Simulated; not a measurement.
# Sn2LiRu, r2SCAN: a self-consistent calculation at fixed positions

Program: an electronic-structure code (development build), plane waves with its own PAW datasets. The cell is a known structure type with other elements put in, then strained and with its atoms displaced. It was generated, and needn't be a real material.

## Input

Lengths are in Å, energies in eV and positions fractional. Keys for the starting density, mixing and convergence are left out.

```yaml
crystal:
  lattice:
    - [0.054072, 3.24292, 3.268943]
    - [3.314137, 0.025278, 3.297737]
    - [3.325417, 3.282994, 0.013998]
  atoms:
    - { symbol: Sn, position: [0.246262, 0.253579, 0.276916] }
    - { symbol: Sn, position: [0.723267, 0.753589, 0.755342] }
    - { symbol: Li, position: [0.999773, 0.96948, 0.008372] }
    - { symbol: Ru, position: [0.483584, 0.514327, 0.489794] }
kpoints:
  mp_grid: { grid: [5, 5, 5], shift: [0.5, 0.0, 0.5] }
magnetization:
  spin_polarized: false
scf:
  occupations: { method: fermi_dirac }
  lower_state_search: "off"
hamiltonian:
  pseudopotentials: { kind: paw }
  xc: r2scan
basis:
  ecutwfc: 500
```

## Result

- Free energy: -18173.6952 eV per cell, -4543.4238 eV per atom (its zero depends on the PAW datasets)
- Energy extrapolated to zero smearing: -18173.6660 eV per cell
- Valence electrons: 47
- k-points at the start of the run: 63
- Spin: not polarised

Electrons near each atom are the smooth valence density's integral over a sphere (radii in Å: Sn 1.40, Li 1.40, Ru 1.40). The spheres may overlap, only waves up to 11 Å⁻¹ are summed, and the values aren't ionic charges.

| Atom | Electrons |
|---|---|
| Sn 1 | 12.34 |
| Sn 2 | 12.33 |
| Li 3 | 2.86 |
| Ru 4 | 15.18 |

Long-wave Fourier components of the smooth valence density, as its integral over the cell times exp(-iG·r), in electrons:

| h k l | d, Å | Re | Im |
|---|---|---|---|
| 1 1 1 | 3.815 | -6.89 | -0.69 |
| 0 0 1 | 3.794 | -10.9 | -0.75 |
| 0 1 0 | 3.776 | -9.53 | 1.47 |
| 1 0 0 | 3.732 | -10.8 | -1.33 |
| 0 1 1 | 3.292 | -4.97 | 2.19 |
| 1 1 0 | 3.276 | -5.05 | -0.76 |
| 1 0 1 | 3.250 | -5.07 | 1.73 |
| 1 2 1 | 2.337 | 21.3 | -0.19 |
| 1 1 2 | 2.336 | 21.0 | -0.43 |
| 0 1 -1 | 2.313 | 21.0 | 0.27 |
| 1 0 -1 | 2.307 | 20.9 | 2.80 |
| 2 1 1 | 2.302 | 20.6 | 2.32 |
| 1 -1 0 | 2.290 | 20.7 | 2.50 |
| 1 2 2 | 1.999 | -6.40 | 0.44 |

This state isn't known to be the ground state.
